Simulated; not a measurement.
# La3Ga, PBE: a self-consistent calculation at fixed positions

Program: an electronic-structure code (development build), plane waves with its own PAW datasets. The cell is a crystal's, with a point defect. It was generated, and needn't be a real material.

## Input

Lengths are in Å, energies in eV and positions fractional. Keys for the starting density, mixing and convergence are left out.

```yaml
crystal:
  lattice:
    - [5.636754, 0.136121, 0.011826]
    - [0.136121, 5.632661, 0.074234]
    - [0.011826, 0.074234, 5.735046]
  atoms:
    - { symbol: La, position: [0.979768, 0.516042, 0.495197] }
    - { symbol: Ga, position: [0.513443, 0.992547, 0.499222] }
    - { symbol: La, position: [0.511972, 0.493832, 0.001512] }
    - { symbol: La, position: [0.982892, 0.001422, 0.005584] }
kpoints:
  mp_grid: { grid: [3, 3, 3], shift: [0.5, 0.0, 0.5] }
magnetization:
  spin_polarized: false
scf:
  occupations: { method: fermi_dirac }
  lower_state_search: "off"
hamiltonian:
  pseudopotentials: { kind: paw }
  xc: pbe
basis:
  ecutwfc: 420
```

## Result

- Free energy: -22532.5399 eV per cell, -5633.1350 eV per atom (its zero depends on the PAW datasets)
- Energy extrapolated to zero smearing: -22532.4080 eV per cell
- Valence electrons: 46
- k-points at the start of the run: 14
- Spin: not polarised

Electrons near each atom are the smooth valence density's integral over a sphere (radii in Å: La 1.40, Ga 1.40). The spheres may overlap, only waves up to 11 Å⁻¹ are summed, and the values aren't ionic charges.

| Atom | Electrons |
|---|---|
| La 1 | 8.11 |
| Ga 2 | 11.57 |
| La 3 | 8.11 |
| La 4 | 8.11 |

Long-wave Fourier components of the smooth valence density, as its integral over the cell times exp(-iG·r), in electrons:

| h k l | d, Å | Re | Im |
|---|---|---|---|
| 0 0 1 | 5.734 | -3.64 | -0.66 |
| 1 0 0 | 5.632 | -3.72 | 3.46 |
| 0 1 0 | 5.626 | 3.75 | 0.97 |
| 1 1 0 | 4.080 | -4.60 | 0.59 |
| 0 1 1 | 4.069 | -4.61 | -1.39 |
| 1 0 1 | 4.024 | 4.66 | -0.81 |
| 1 0 -1 | 4.011 | 4.56 | -0.26 |
| 0 1 -1 | 3.965 | -4.73 | -1.31 |
| 1 -1 0 | 3.888 | -4.58 | 0.07 |
| 1 1 1 | 3.358 | 23.6 | 0.03 |
| 1 1 -1 | 3.292 | 23.0 | 0.06 |
| 1 -1 -1 | 3.241 | 22.4 | -0.20 |
| 1 -1 1 | 3.195 | 22.0 | -0.25 |
| 0 0 2 | 2.867 | 19.7 | -0.03 |

This state isn't known to be the ground state.
